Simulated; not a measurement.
# La2Au2Ge2, PBE: a self-consistent calculation at fixed positions

Program: an electronic-structure code (development build), plane waves with its own PAW datasets. The cell matches entry 1510164 of the Crystallography Open Database, at 1.004 times its volume per atom.

## Input

Lengths are in Å, energies in eV and positions fractional. Keys for the starting density, mixing and convergence are left out.

```yaml
crystal:
  lattice:
    - [4.467607, 0.0, 0.0]
    - [-2.233803, 3.869066, 0.0]
    - [0.0, 0.0, 8.170754]
  atoms:
    - { symbol: La, position: [0.0, 0.0, 0.0096] }
    - { symbol: La, position: [0.0, 0.0, 0.5096] }
    - { symbol: Au, position: [0.3333, 0.6667, 0.25] }
    - { symbol: Au, position: [0.6666, 0.3333, 0.75] }
    - { symbol: Ge, position: [0.3333, 0.6667, 0.7773] }
    - { symbol: Ge, position: [0.6666, 0.3333, 0.2773] }
kpoints:
  mp_grid: { grid: [5, 5, 3], shift: [0.0, 0.0, 0.0] }
magnetization:
  spin_polarized: false
scf:
  occupations: { method: fermi_dirac }
  lower_state_search: "off"
hamiltonian:
  pseudopotentials: { kind: paw }
  xc: pbe
basis:
  ecutwfc: 420
```

## Result

- Free energy: -47394.0997 eV per cell, -7899.0166 eV per atom (its zero depends on the PAW datasets)
- Energy extrapolated to zero smearing: -47394.0689 eV per cell
- Valence electrons: 88
- k-points at the start of the run: 24
- Spin: not polarised

Electrons near each atom are the smooth valence density's integral over a sphere (radii in Å: La 1.40, Au 1.40, Ge 1.40). The spheres may overlap, only waves up to 11 Å⁻¹ are summed, and the values aren't ionic charges.

| Atom | Electrons |
|---|---|
| La 1 | 8.20 |
| La 2 | 8.20 |
| Au 3 | 18.00 |
| Au 4 | 18.00 |
| Ge 5 | 13.10 |
| Ge 6 | 13.10 |

Long-wave Fourier components of the smooth valence density, as its integral over the cell times exp(-iG·r), in electrons:

| h k l | d, Å | Re | Im |
|---|---|---|---|
| 0 0 2 | 4.085 | -38.0 | 6.13 |
| 0 1 0 | 3.869 | -13.7 | 0.00 |
| 1 0 0 | 3.869 | -13.7 | -0.01 |
| 1 -1 0 | 3.869 | -13.7 | -0.01 |
| 0 1 1 | 3.497 | 4.88 | 3.18 |
| 0 1 -1 | 3.497 | -4.88 | 3.18 |
| 1 0 1 | 3.497 | -4.88 | -3.18 |
| 1 0 -1 | 3.497 | 4.88 | -3.17 |
| 1 -1 1 | 3.497 | 4.88 | 3.18 |
| 1 -1 -1 | 3.497 | -4.88 | 3.17 |
| 0 1 2 | 2.809 | 26.7 | -4.00 |
| 0 1 -2 | 2.809 | 26.7 | 4.00 |
| 1 0 2 | 2.809 | 26.7 | -3.99 |
| 1 0 -2 | 2.809 | 26.7 | 4.01 |

This state isn't known to be the ground state.
